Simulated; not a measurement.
# F4Be2Rb, a composed functional: a self-consistent calculation at fixed positions

Program: an electronic-structure code (development build), plane waves with its own PAW datasets. The cell is a crystal's, with a point defect. It was generated, and needn't be a real material.

## Input

Lengths are in Å, energies in eV and positions fractional. Keys for the starting density, mixing and convergence are left out.

```yaml
crystal:
  lattice:
    - [4.017808, 2.369242, -0.136647]
    - [4.045042, -2.352245, -0.182347]
    - [0.352446, -0.09212, -5.961791]
  atoms:
    - { symbol: F, position: [0.332706, 0.31196, 0.20447] }
    - { symbol: F, position: [0.573956, 0.909782, 0.472313] }
    - { symbol: Be, position: [0.696978, 0.606228, 0.589591] }
    - { symbol: F, position: [0.027568, 0.362831, 0.531415] }
    - { symbol: Be, position: [0.360791, 0.258212, 0.446912] }
    - { symbol: F, position: [0.463216, 0.472846, 0.528304] }
    - { symbol: Rb, position: [0.008159, 0.986489, 0.98819] }
kpoints:
  mp_grid: { grid: [5, 5, 3], shift: [0.0, 0.5, 0.0] }
magnetization:
  spin_polarized: false
scf:
  occupations: { method: cold, width: 0.0414 }
  lower_state_search: "off"
hamiltonian:
  pseudopotentials: { kind: paw }
  xc:
    exchange: { pbe: { weight: 1.0, kappa: 1.006, mu: 0.1716 } }
    correlation: { pbe: { weight: 1.0, beta: 0.0713 } }
basis:
  ecutwfc: 420
```

## Result

- Free energy: -6644.9988 eV per cell, -949.2855 eV per atom (its zero depends on the PAW datasets)
- Energy extrapolated to zero smearing: -6644.9986 eV per cell
- Valence electrons: 41
- k-points at the start of the run: 38
- Spin: not polarised

Electrons near each atom are the smooth valence density's integral over a sphere (radii in Å: F 0.96, Be 1.31, Rb 1.40). The spheres may overlap, only waves up to 11 Å⁻¹ are summed, and the values aren't ionic charges.

| Atom | Electrons |
|---|---|
| F 1 | 6.81 |
| F 2 | 6.93 |
| Be 3 | 6.26 |
| F 4 | 6.90 |
| Be 5 | 8.38 |
| F 6 | 6.87 |
| Rb 7 | 7.45 |

Long-wave Fourier components of the smooth valence density, as its integral over the cell times exp(-iG·r), in electrons:

| h k l | d, Å | Re | Im |
|---|---|---|---|
| 0 0 1 | 5.942 | -12.8 | -4.23 |
| 0 1 0 | 4.072 | -2.46 | -8.01 |
| 1 0 0 | 4.066 | -3.82 | -5.24 |
| 1 1 0 | 4.015 | -4.38 | 2.72 |
| 1 1 1 | 3.490 | 14.7 | 8.51 |
| 0 1 1 | 3.477 | 5.03 | 1.03 |
| 1 0 1 | 3.401 | 5.01 | 2.24 |
| 1 0 -1 | 3.313 | 13.9 | -6.07 |
| 0 1 -1 | 3.252 | 12.8 | 1.71 |
| 1 1 -1 | 3.185 | 3.69 | -1.40 |
| 0 0 2 | 2.971 | 15.3 | -4.57 |
| 1 1 2 | 2.509 | 3.04 | -4.44 |
| 0 1 2 | 2.486 | -3.83 | 8.12 |
| 1 0 2 | 2.432 | -2.61 | 3.58 |

This state isn't known to be the ground state.
